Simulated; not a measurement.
# PbMn3Tb2, a composed functional +U: a self-consistent calculation at fixed positions

Program: an electronic-structure code (development build), plane waves with its own PAW datasets. The cell is a crystal's, with a point defect. It was generated, and needn't be a real material.

## Input

Lengths are in Å, energies in eV and positions fractional. Keys for the starting density, mixing and convergence are left out.

```yaml
crystal:
  lattice:
    - [0.134484, 3.973974, 4.092044]
    - [3.979381, 0.058104, 4.168424]
    - [3.905671, 3.976645, 0.131814]
  atoms:
    - { symbol: Pb, position: [0.635592, 0.659539, 0.623136] }
    - { symbol: Mn, position: [0.067367, 0.668031, 0.642551] }
    - { symbol: Mn, position: [0.600942, 0.605558, 0.086374] }
    - { symbol: Mn, position: [0.63665, 0.178785, 0.547085] }
    - { symbol: Tb, position: [0.982313, 0.002429, 0.995688] }
    - { symbol: Tb, position: [0.225814, 0.3008, 0.275393] }
kpoints:
  mp_grid: { grid: [4, 4, 4], shift: [0.5, 0.0, 0.0] }
magnetization:
  spin_polarized: false
scf:
  occupations: { method: fermi_dirac, width: 0.122 }
hamiltonian:
  pseudopotentials: { kind: paw }
  xc: { exchange: r2scan, correlation: pbe }
  hubbard:
    projectors: all-electron-ortho-atomic
    sites:
      - { species: Mn, l: d, u: 7.12, j: 0.53 }
      - { species: Tb, l: f, u: 5.37, j: 0.73 }
basis:
  ecutwfc: 500
```

## Result

- Free energy: -43513.3106 eV per cell, -7252.2184 eV per atom (its zero depends on the PAW datasets)
- Energy extrapolated to zero smearing: -43513.2205 eV per cell
- Valence electrons: 97
- k-points at the start of the run: 32
- Spin: not polarised

Electrons near each atom are the smooth valence density's integral over a sphere (radii in Å: Pb 1.40, Mn 1.40, Tb 1.40). The spheres may overlap, only waves up to 11 Å⁻¹ are summed, and the values aren't ionic charges.

| Atom | Electrons |
|---|---|
| Pb 1 | 12.50 |
| Mn 2 | 14.38 |
| Mn 3 | 14.57 |
| Mn 4 | 14.33 |
| Tb 5 | 16.76 |
| Tb 6 | 16.76 |

Eigenvalues of the Hubbard occupation matrices (for one spin):

- Mn 2 3d: 0.03 0.05 0.92 0.94 0.95
- Mn 3 3d: 0.04 0.05 0.91 0.94 0.94
- Mn 4 3d: 0.02 0.04 0.92 0.94 0.95
- Tb 5 4f: 0.01 0.01 0.01 1.00 1.00 1.00 1.00
- Tb 6 4f: 0.01 0.01 0.01 1.00 1.00 1.00 1.00

Long-wave Fourier components of the smooth valence density, as its integral over the cell times exp(-iG·r), in electrons:

| h k l | d, Å | Re | Im |
|---|---|---|---|
| 1 1 1 | 4.696 | 8.01 | -9.72 |
| 0 1 0 | 4.605 | -6.26 | 1.94 |
| 0 0 1 | 4.495 | -4.26 | 0.10 |
| 1 0 0 | 4.488 | 3.13 | 6.72 |
| 1 1 0 | 4.060 | 4.50 | 5.83 |
| 1 0 1 | 3.946 | -3.37 | 4.20 |
| 0 1 1 | 3.871 | -10.9 | 9.07 |
| 1 2 1 | 2.878 | 21.4 | 3.77 |
| 2 1 1 | 2.848 | 23.1 | 5.90 |
| 0 1 -1 | 2.811 | 21.6 | 3.25 |
| 1 1 2 | 2.784 | 24.4 | -4.49 |
| 1 -1 0 | 2.743 | 19.1 | -0.92 |
| 1 0 -1 | 2.731 | 17.1 | -5.20 |
| 2 2 1 | 2.480 | 8.12 | -26.5 |

This state isn't known to be the ground state.
